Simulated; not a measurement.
# Cs2Y2Cd2S6, r2SCAN: a self-consistent calculation at fixed positions

Program: an electronic-structure code (development build), plane waves with its own PAW datasets. The cell is a known structure type with other elements put in, then strained and with its atoms displaced. It was generated, and needn't be a real material.

## Input

Lengths are in Å, energies in eV and positions fractional. Keys for the starting density, mixing and convergence are left out.

```yaml
crystal:
  lattice:
    - [3.991265, -0.061724, -0.003594]
    - [2.110814, -7.582065, 0.419344]
    - [0.00938, 0.589096, -10.558703]
  atoms:
    - { symbol: Cs, position: [0.731112, 0.527386, 0.748441] }
    - { symbol: Cs, position: [0.256537, 0.48726, 0.259106] }
    - { symbol: "Y", position: [0.005029, 0.001465, 0.995421] }
    - { symbol: "Y", position: [0.015549, 0.989899, 0.498413] }
    - { symbol: Cd, position: [0.417531, 0.096274, 0.748039] }
    - { symbol: Cd, position: [0.524723, 0.913635, 0.250043] }
    - { symbol: S, position: [0.394113, 0.226822, 0.952025] }
    - { symbol: S, position: [0.631706, 0.747938, 0.44557] }
    - { symbol: S, position: [0.604229, 0.749365, 0.053479] }
    - { symbol: S, position: [0.390708, 0.237448, 0.547935] }
    - { symbol: S, position: [0.061486, 0.882336, 0.749456] }
    - { symbol: S, position: [0.956775, 0.11471, 0.258085] }
kpoints:
  mp_grid: { grid: [5, 3, 2], shift: [0.0, 0.0, 0.5] }
magnetization:
  spin_polarized: false
scf:
  occupations: { method: fermi_dirac }
  lower_state_search: "off"
hamiltonian:
  pseudopotentials: { kind: paw }
  xc: r2scan
basis:
  ecutwfc: 500
```

## Result

- Free energy: -41081.6103 eV per cell, -3423.4675 eV per atom (its zero depends on the PAW datasets)
- Energy extrapolated to zero smearing: -41081.6103 eV per cell
- Valence electrons: 116
- k-points at the start of the run: 15
- Spin: not polarised

Electrons near each atom are the smooth valence density's integral over a sphere (radii in Å: Cs 1.40, Y 1.40, Cd 1.40, S 1.32). The spheres may overlap, only waves up to 11 Å⁻¹ are summed, and the values aren't ionic charges.

| Atom | Electrons |
|---|---|
| Cs 1 | 6.70 |
| Cs 2 | 6.71 |
| Y 3 | 8.82 |
| Y 4 | 8.83 |
| Cd 5 | 19.01 |
| Cd 6 | 19.04 |
| S 7 | 5.51 |
| S 8 | 5.41 |
| S 9 | 5.44 |
| S 10 | 5.39 |
| S 11 | 5.46 |
| S 12 | 5.47 |

Long-wave Fourier components of the smooth valence density, as its integral over the cell times exp(-iG·r), in electrons:

| h k l | d, Å | Re | Im |
|---|---|---|---|
| 0 0 1 | 10.509 | -1.07 | -0.23 |
| 0 1 0 | 7.513 | 44.4 | 0.39 |
| 0 1 -1 | 6.462 | -17.1 | -0.21 |
| 0 1 1 | 5.814 | 17.6 | -0.29 |
| 0 0 2 | 5.255 | -24.2 | 1.26 |
| 0 1 -2 | 4.550 | -7.97 | 0.16 |
| 0 1 2 | 4.097 | -8.37 | 0.61 |
| 1 1 0 | 3.886 | -20.4 | -5.66 |
| 1 0 0 | 3.827 | -20.5 | -6.18 |
| 0 2 0 | 3.757 | 20.1 | -2.57 |
| 1 1 -1 | 3.674 | 5.00 | 0.12 |
| 0 2 -1 | 3.669 | -23.0 | 0.60 |
| 1 0 1 | 3.634 | 6.27 | 1.82 |
| 1 1 1 | 3.616 | -4.39 | -1.41 |

This state isn't known to be the ground state.
